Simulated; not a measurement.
# Nb2Br8, a composed functional: a self-consistent calculation at fixed positions

Program: an electronic-structure code (development build), plane waves with its own PAW datasets. The cell is strained, with displaced atoms. It was generated, and needn't be a real material.

## Input

Lengths are in Å, energies in eV and positions fractional. Keys for the starting density, mixing and convergence are left out.

```yaml
crystal:
  lattice:
    - [0.04158, 7.291378, -0.007332]
    - [4.149053, -3.626582, 4.767569]
    - [4.565211, 3.676439, -4.775782]
  atoms:
    - { symbol: Nb, position: [0.206238, 0.989068, 0.001675] }
    - { symbol: Nb, position: [0.777537, 0.00607, 0.989259] }
    - { symbol: Br, position: [0.215877, 0.259928, 0.837163] }
    - { symbol: Br, position: [0.765935, 0.724764, 0.191494] }
    - { symbol: Br, position: [0.306468, 0.763289, 0.702404] }
    - { symbol: Br, position: [0.251734, 0.257614, 0.316124] }
    - { symbol: Br, position: [0.701154, 0.24523, 0.320153] }
    - { symbol: Br, position: [0.754058, 0.737029, 0.698943] }
    - { symbol: Br, position: [0.679761, 0.194518, 0.825148] }
    - { symbol: Br, position: [0.317856, 0.772388, 0.172393] }
kpoints:
  mp_grid: { grid: [3, 3, 3], shift: [0.5, 0.0, 0.0] }
magnetization:
  spin_polarized: false
scf:
  occupations: { method: fermi_dirac }
  lower_state_search: "off"
hamiltonian:
  pseudopotentials: { kind: paw }
  xc:
    exchange: { pbe: { weight: 1.0, kappa: 0.592, mu: 0.117 } }
    correlation: { pbe: { weight: 1.0, beta: 0.0818 } }
basis:
  ecutwfc: 420
```

## Result

- Free energy: -30730.1520 eV per cell, -3073.0152 eV per atom (its zero depends on the PAW datasets)
- Energy extrapolated to zero smearing: -30730.1394 eV per cell
- Valence electrons: 82
- k-points at the start of the run: 14
- Spin: not polarised

Electrons near each atom are the smooth valence density's integral over a sphere (radii in Å: Nb 1.40, Br 1.40). The spheres may overlap, only waves up to 11 Å⁻¹ are summed, and the values aren't ionic charges.

| Atom | Electrons |
|---|---|
| Nb 1 | 11.15 |
| Nb 2 | 11.14 |
| Br 3 | 6.08 |
| Br 4 | 6.00 |
| Br 5 | 6.11 |
| Br 6 | 6.01 |
| Br 7 | 6.03 |
| Br 8 | 6.07 |
| Br 9 | 6.08 |
| Br 10 | 6.03 |

Long-wave Fourier components of the smooth valence density, as its integral over the cell times exp(-iG·r), in electrons:

| h k l | d, Å | Re | Im |
|---|---|---|---|
| 0 0 1 | 6.562 | 24.0 | 0.56 |
| 0 1 0 | 6.305 | 23.1 | 0.51 |
| 1 -1 1 | 5.798 | -0.45 | 0.51 |
| 1 0 0 | 5.786 | -1.69 | 0.41 |
| 1 0 1 | 5.621 | 3.82 | -0.52 |
| 1 -1 0 | 5.559 | 3.65 | 0.81 |
| 0 1 -1 | 4.768 | 20.9 | -1.17 |
| 0 1 1 | 4.353 | 17.3 | 2.67 |
| 1 -1 2 | 3.686 | 1.81 | 0.56 |
| 1 0 -1 | 3.663 | 3.96 | -0.90 |
| 2 -1 1 | 3.646 | -14.2 | -1.15 |
| 1 1 0 | 3.588 | 2.12 | -0.20 |
| 1 -2 1 | 3.577 | 0.08 | -0.60 |
| 1 0 2 | 3.538 | 5.57 | -0.51 |

This state isn't known to be the ground state.
